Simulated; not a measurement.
# LiRhF6, PBEsol +U: a self-consistent calculation at fixed positions

Program: an electronic-structure code (development build), plane waves with its own PAW datasets. The cell is strained, with displaced atoms. It was generated, and needn't be a real material.

## Input

Lengths are in Å, energies in eV and positions fractional. Keys for the starting density, mixing and convergence are left out.

```yaml
crystal:
  lattice:
    - [2.411154, 4.297637, 0.00183]
    - [-2.719148, 4.475459, 0.040095]
    - [0.068216, -2.902573, 4.756034]
  atoms:
    - { symbol: Li, position: [0.489674, 0.533468, 0.503414] }
    - { symbol: Rh, position: [0.998262, 0.000769, 0.996952] }
    - { symbol: F, position: [0.258169, 0.889025, 0.772222] }
    - { symbol: F, position: [0.632471, 0.252271, 0.766726] }
    - { symbol: F, position: [0.875708, 0.61256, 0.753175] }
    - { symbol: F, position: [0.76164, 0.107959, 0.251461] }
    - { symbol: F, position: [0.352815, 0.759863, 0.228868] }
    - { symbol: F, position: [0.101354, 0.379835, 0.249054] }
kpoints:
  mp_grid: { grid: [5, 4, 4], shift: [0.5, 0.0, 0.5] }
magnetization:
  spin_polarized: false
scf:
  occupations: { method: fermi_dirac }
  lower_state_search: "off"
hamiltonian:
  pseudopotentials: { kind: paw }
  xc: pbesol
  hubbard:
    projectors: all-electron-ortho-atomic
    sites: [{ species: Rh, l: d, u_eff: 2.06 }]
basis:
  ecutwfc: 420
```

## Result

- Free energy: -11339.5873 eV per cell, -1417.4484 eV per atom (its zero depends on the PAW datasets)
- Energy extrapolated to zero smearing: -11339.4337 eV per cell
- Valence electrons: 62
- k-points at the start of the run: 40
- Spin: not polarised

Electrons near each atom are the smooth valence density's integral over a sphere (radii in Å: Li 1.40, Rh 1.40, F 0.96). The spheres may overlap, only waves up to 11 Å⁻¹ are summed, and the values aren't ionic charges.

| Atom | Electrons |
|---|---|
| Li 1 | 3.26 |
| Rh 2 | 16.61 |
| F 3 | 6.63 |
| F 4 | 6.60 |
| F 5 | 6.58 |
| F 6 | 6.60 |
| F 7 | 6.64 |
| F 8 | 6.58 |

Eigenvalues of the Hubbard occupation matrices (for one spin):

- Rh 2 4d: 0.45 0.45 0.78 0.87 0.91

Long-wave Fourier components of the smooth valence density, as the integral over the cell of the density times exp(-iG·r), in electrons:

| h k l | d, Å | Re | Im |
|---|---|---|---|
| 0 0 1 | 4.769 | 13.7 | 0.27 |
| 0 1 0 | 4.367 | 11.5 | 0.24 |
| 1 1 -1 | 4.177 | 10.9 | -0.11 |
| 1 0 0 | 4.102 | 12.1 | 0.33 |
| 0 1 -1 | 3.816 | 18.3 | 0.90 |
| 1 1 0 | 3.749 | 18.6 | -1.71 |
| 1 0 -1 | 3.693 | 18.0 | 0.81 |
| 0 1 1 | 2.838 | 8.78 | -0.26 |
| 1 1 -2 | 2.759 | 8.09 | 0.02 |
| 1 0 1 | 2.738 | 6.27 | -1.97 |
| 1 2 -1 | 2.615 | -3.50 | -1.36 |
| 1 -1 0 | 2.560 | -4.39 | 0.34 |
| 2 1 -1 | 2.463 | -1.96 | -0.90 |
| 0 1 -2 | 2.406 | 5.16 | -0.69 |

This state isn't known to be the ground state.
